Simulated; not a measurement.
# H2Sn2Ga2Ca2, PBE with spin-orbit coupling: a self-consistent calculation at fixed positions

Program: an electronic-structure code (development build), plane waves with its own PAW datasets. The cell is strained, with displaced atoms. It was generated, and needn't be a real material.

## Input

Lengths are in Å, energies in eV and positions fractional. Keys for the starting density, mixing and convergence are left out.

```yaml
crystal:
  lattice:
    - [2.230315, 3.876801, -5.01631]
    - [-2.200452, 3.857234, -0.001778]
    - [2.194385, 3.851405, 4.981039]
  atoms:
    - { symbol: H, position: [0.356402, 0.664265, 0.314565] }
    - { symbol: H, position: [0.849726, 0.653043, 0.820458] }
    - { symbol: Sn, position: [0.441497, 0.321612, 0.897274] }
    - { symbol: Sn, position: [0.938122, 0.329466, 0.393258] }
    - { symbol: Ga, position: [0.025731, 0.664157, 0.643815] }
    - { symbol: Ga, position: [0.529267, 0.677795, 0.139344] }
    - { symbol: Ca, position: [0.999678, 0.996539, 0.00075] }
    - { symbol: Ca, position: [0.49887, 0.989038, 0.508357] }
kpoints:
  mp_grid: { grid: [3, 5, 3], shift: [0.5, 0.5, 0.5] }
magnetization:
  noncollinear: true
  spin_orbit: true
scf:
  occupations: { method: gaussian, width: 0.0213 }
hamiltonian:
  pseudopotentials: { kind: paw_fr }
  xc: pbe
basis:
  ecutwfc: 420
```

## Result

- Free energy: -23287.4138 eV per cell, -2910.9267 eV per atom (its zero depends on the PAW datasets)
- Energy extrapolated to zero smearing: -23287.4138 eV per cell
- Valence electrons: 76
- k-points at the start of the run: 23
- Spin: spinor wavefunctions, with every site's spin moment under 0.01 μB

Electrons near each atom are the smooth valence density's integral over a sphere (radii in Å: H 0.66, Sn 1.40, Ga 1.40, Ca 1.40). The spheres may overlap, only waves up to 11 Å⁻¹ are summed, and the values aren't ionic charges.

| Atom | Electrons |
|---|---|
| H 1 | 0.64 |
| H 2 | 0.64 |
| Sn 3 | 12.37 |
| Sn 4 | 12.36 |
| Ga 5 | 12.14 |
| Ga 6 | 12.18 |
| Ca 7 | 8.36 |
| Ca 8 | 8.35 |

Long-wave Fourier components of the smooth valence density, as its integral over the cell times exp(-iG·r), in electrons:

| h k l | d, Å | Re | Im |
|---|---|---|---|
| 1 0 0 | 6.112 | -0.08 | 0.47 |
| 0 0 1 | 6.061 | 0.48 | 0.35 |
| 1 0 -1 | 4.998 | -21.4 | -8.32 |
| 1 1 0 | 4.059 | -1.34 | -0.79 |
| 0 1 1 | 4.057 | 0.81 | -0.21 |
| 1 1 1 | 3.861 | -9.05 | -1.67 |
| 1 0 1 | 3.836 | -7.58 | 1.98 |
| 0 1 0 | 3.826 | -6.44 | 2.38 |
| 2 0 -1 | 3.066 | 0.32 | -0.98 |
| 2 1 0 | 3.063 | 12.2 | 1.67 |
| 2 0 0 | 3.056 | 40.2 | 6.56 |
| 0 1 2 | 3.048 | 40.8 | -7.24 |
| 1 0 -2 | 3.047 | -0.80 | -0.73 |
| 1 -1 -1 | 3.044 | 9.36 | 0.49 |

This state isn't known to be the ground state.
